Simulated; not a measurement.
# Cd4F8, PBE: a self-consistent calculation at fixed positions

Program: an electronic-structure code (development build), plane waves with its own PAW datasets. The cell is a slab in vacuum. It was generated, and needn't be a real material.

## Input

Lengths are in Å, energies in eV and positions fractional. Keys for the starting density, mixing and convergence are left out.

```yaml
crystal:
  lattice:
    - [3.718785, 0.0, 0.0]
    - [1.868505, -3.22549, 0.0]
    - [0.0, 0.0, 23.015731]
  atoms:
    - { symbol: Cd, position: [0.019805, 0.035771, 0.016205] }
    - { symbol: Cd, position: [0.387664, 0.360964, 0.145992] }
    - { symbol: Cd, position: [0.754166, 0.704542, 0.285136] }
    - { symbol: Cd, position: [0.025781, 0.078463, 0.414936] }
    - { symbol: F, position: [0.36622, 0.411137, 0.056285] }
    - { symbol: F, position: [0.717642, 0.741537, 0.181702] }
    - { symbol: F, position: [0.033463, 0.05638, 0.313882] }
    - { symbol: F, position: [0.405325, 0.370506, 0.446392] }
    - { symbol: F, position: [0.049787, 0.033973, 0.113865] }
    - { symbol: F, position: [0.348323, 0.379226, 0.253431] }
    - { symbol: F, position: [0.698384, 0.719478, 0.379023] }
    - { symbol: F, position: [0.072291, 0.998956, 0.510577] }
kpoints:
  mp_grid: { grid: [6, 6, 1], shift: [0.0, 0.0, 0.0] }
magnetization:
  spin_polarized: false
scf:
  occupations: { method: fermi_dirac }
  lower_state_search: "off"
hamiltonian:
  pseudopotentials: { kind: paw }
  xc: pbe
basis:
  ecutwfc: 420
```

## Result

- Free energy: -39482.2985 eV per cell, -3290.1915 eV per atom (its zero depends on the PAW datasets)
- Energy extrapolated to zero smearing: -39482.1678 eV per cell
- Valence electrons: 136
- k-points at the start of the run: 20
- Spin: not polarised

Electrons near each atom are the smooth valence density's integral over a sphere (radii in Å: Cd 1.40, F 0.96). The spheres may overlap, only waves up to 11 Å⁻¹ are summed, and the values aren't ionic charges.

| Atom | Electrons |
|---|---|
| Cd 1 | 18.56 |
| Cd 2 | 18.75 |
| Cd 3 | 18.83 |
| Cd 4 | 18.67 |
| F 5 | 6.73 |
| F 6 | 6.72 |
| F 7 | 6.74 |
| F 8 | 6.63 |
| F 9 | 6.74 |
| F 10 | 6.74 |
| F 11 | 6.73 |
| F 12 | 6.43 |

Long-wave Fourier components of the smooth valence density, as its integral over the cell times exp(-iG·r), in electrons:

| h k l | d, Å | Re | Im |
|---|---|---|---|
| 0 0 1 | 23.016 | 3.50 | -80.5 |
| 0 0 2 | 11.508 | 8.24 | 1.52 |
| 0 0 3 | 7.672 | 6.52 | -26.4 |
| 0 0 4 | 5.754 | 4.01 | -0.59 |
| 0 0 5 | 4.603 | 3.95 | -10.5 |
| 0 0 6 | 3.836 | 4.42 | 15.0 |
| 0 0 7 | 3.288 | 45.7 | -3.00 |
| 1 1 0 | 3.226 | 16.0 | 1.34 |
| 0 1 0 | 3.225 | 15.3 | -9.98 |
| 1 0 0 | 3.218 | 18.7 | -5.52 |
| 1 1 1 | 3.195 | 9.04 | 22.1 |
| 1 1 -1 | 3.195 | 0.20 | 6.99 |
| 0 1 1 | 3.194 | -4.17 | -4.35 |
| 0 1 -1 | 3.194 | -6.17 | -10.8 |

This state isn't known to be the ground state.
